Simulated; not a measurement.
# Hg3Sr3O6, PBE: a self-consistent calculation at fixed positions

Program: an electronic-structure code (development build), plane waves with its own PAW datasets. The cell is a slab in vacuum. It was generated, and needn't be a real material.

## Input

Lengths are in Å, energies in eV and positions fractional. Keys for the starting density, mixing and convergence are left out.

```yaml
crystal:
  lattice:
    - [3.895644, 0.0, 0.0]
    - [-0.529684, -18.770516, 0.0]
    - [0.0, 0.0, 15.830777]
  atoms:
    - { symbol: Hg, position: [0.139154, 0.674999, 0.09981] }
    - { symbol: Hg, position: [0.58293, 0.33745, 0.17949] }
    - { symbol: Hg, position: [0.527321, 0.016019, 0.027073] }
    - { symbol: Sr, position: [0.138351, 0.160633, 0.10353] }
    - { symbol: Sr, position: [0.639124, 0.825737, 0.164337] }
    - { symbol: Sr, position: [0.588645, 0.508558, 0.018022] }
    - { symbol: O, position: [0.572274, 0.105014, 0.023343] }
    - { symbol: O, position: [0.104591, 0.772639, 0.097326] }
    - { symbol: O, position: [0.517443, 0.433877, 0.194005] }
    - { symbol: O, position: [0.629687, 0.897115, 0.038057] }
    - { symbol: O, position: [0.619985, 0.213463, 0.167855] }
    - { symbol: O, position: [0.093046, 0.555609, 0.11223] }
kpoints:
  mp_grid: { grid: [5, 1, 1], shift: [0.5, 0.0, 0.0] }
magnetization:
  spin_polarized: false
scf:
  occupations: { method: fermi_dirac }
  lower_state_search: "off"
hamiltonian:
  pseudopotentials: { kind: paw }
  xc: pbe
basis:
  ecutwfc: 420
```

## Result

- Free energy: -55469.9691 eV per cell, -4622.4974 eV per atom (its zero depends on the PAW datasets)
- Energy extrapolated to zero smearing: -55469.8772 eV per cell
- Valence electrons: 126
- k-points at the start of the run: 3
- Spin: not polarised

Electrons near each atom are the smooth valence density's integral over a sphere (radii in Å: Hg 1.40, Sr 1.40, O 0.95). The spheres may overlap, only waves up to 11 Å⁻¹ are summed, and the values aren't ionic charges.

| Atom | Electrons |
|---|---|
| Hg 1 | 18.84 |
| Hg 2 | 18.76 |
| Hg 3 | 19.27 |
| Sr 4 | 8.11 |
| Sr 5 | 8.10 |
| Sr 6 | 7.95 |
| O 7 | 5.90 |
| O 8 | 5.68 |
| O 9 | 5.51 |
| O 10 | 5.40 |
| O 11 | 5.51 |
| O 12 | 5.42 |

Long-wave Fourier components of the smooth valence density, as its integral over the cell times exp(-iG·r), in electrons:

| h k l | d, Å | Re | Im |
|---|---|---|---|
| 0 1 0 | 18.770 | 0.92 | -0.77 |
| 0 0 1 | 15.831 | 91.9 | -68.1 |
| 0 1 1 | 12.101 | 3.95 | 17.3 |
| 0 1 -1 | 12.101 | 14.6 | -4.91 |
| 0 2 0 | 9.385 | -0.73 | -4.42 |
| 0 2 1 | 8.073 | 16.2 | 3.43 |
| 0 2 -1 | 8.073 | 1.55 | -30.4 |
| 0 0 2 | 7.915 | 24.4 | -80.6 |
| 0 1 2 | 7.293 | 27.9 | 22.3 |
| 0 1 -2 | 7.293 | 19.5 | 8.29 |
| 0 3 0 | 6.257 | 12.8 | -11.0 |
| 0 2 2 | 6.051 | 23.4 | -8.09 |
| 0 2 -2 | 6.051 | 32.4 | -42.7 |
| 0 3 1 | 5.819 | 3.77 | -15.2 |

This state isn't known to be the ground state.
